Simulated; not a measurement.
# Cu2O4Ga2, PBE: a self-consistent calculation at fixed positions

Program: an electronic-structure code (development build), plane waves with its own PAW datasets. The cell is strained, with displaced atoms. It was generated, and needn't be a real material.

## Input

Lengths are in Å, energies in eV and positions fractional. Keys for the starting density, mixing and convergence are left out.

```yaml
crystal:
  lattice:
    - [1.486188, 2.630245, -0.015487]
    - [-1.491194, 2.633136, -0.015367]
    - [-0.000454, -0.067687, 11.451296]
  atoms:
    - { symbol: Cu, position: [0.326901, 0.357415, 0.25694] }
    - { symbol: Cu, position: [0.645144, 0.698343, 0.755764] }
    - { symbol: O, position: [0.334201, 0.30996, 0.09494] }
    - { symbol: O, position: [0.678366, 0.668928, 0.583532] }
    - { symbol: O, position: [0.377299, 0.309199, 0.40823] }
    - { symbol: O, position: [0.653296, 0.634336, 0.929849] }
    - { symbol: Ga, position: [0.930617, 0.007208, 0.999157] }
    - { symbol: Ga, position: [0.056972, 0.963098, 0.49462] }
kpoints:
  mp_grid: { grid: [7, 7, 2], shift: [0.0, 0.5, 0.5] }
magnetization:
  spin_polarized: false
scf:
  occupations: { method: fermi_dirac }
  lower_state_search: "off"
hamiltonian:
  pseudopotentials: { kind: paw }
  xc: pbe
basis:
  ecutwfc: 420
```

## Result

- Free energy: -23085.7758 eV per cell, -2885.7220 eV per atom (its zero depends on the PAW datasets)
- Energy extrapolated to zero smearing: -23085.7690 eV per cell
- Valence electrons: 88
- k-points at the start of the run: 49
- Spin: not polarised

Electrons near each atom are the smooth valence density's integral over a sphere (radii in Å: Cu 1.40, O 0.95, Ga 1.40). The spheres may overlap, only waves up to 11 Å⁻¹ are summed, and the values aren't ionic charges.

| Atom | Electrons |
|---|---|
| Cu 1 | 19.21 |
| Cu 2 | 18.46 |
| O 3 | 5.75 |
| O 4 | 5.73 |
| O 5 | 5.82 |
| O 6 | 5.81 |
| Ga 7 | 13.19 |
| Ga 8 | 12.86 |

Long-wave Fourier components of the smooth valence density, as the integral over the cell of the density times exp(-iG·r), in electrons:

| h k l | d, Å | Re | Im |
|---|---|---|---|
| 0 0 1 | 11.451 | 0.04 | -1.45 |
| 0 0 2 | 5.725 | -1.40 | 2.96 |
| 0 0 3 | 3.817 | 1.36 | -0.89 |
| 0 0 4 | 2.863 | 36.6 | -2.48 |
| 1 1 0 | 2.631 | -4.34 | 2.92 |
| 0 1 0 | 2.594 | -3.96 | 2.82 |
| 1 0 0 | 2.589 | -8.21 | -0.02 |
| 1 1 -1 | 2.571 | -30.7 | 3.67 |
| 1 1 1 | 2.558 | 30.2 | 0.44 |
| 0 1 -1 | 2.533 | 29.7 | -4.92 |
| 1 0 -1 | 2.529 | 28.9 | 7.91 |
| 0 1 1 | 2.526 | -30.2 | 1.74 |
| 1 0 1 | 2.522 | -29.0 | 5.22 |
| 1 1 -2 | 2.402 | 24.9 | -2.01 |

This state isn't known to be the ground state.
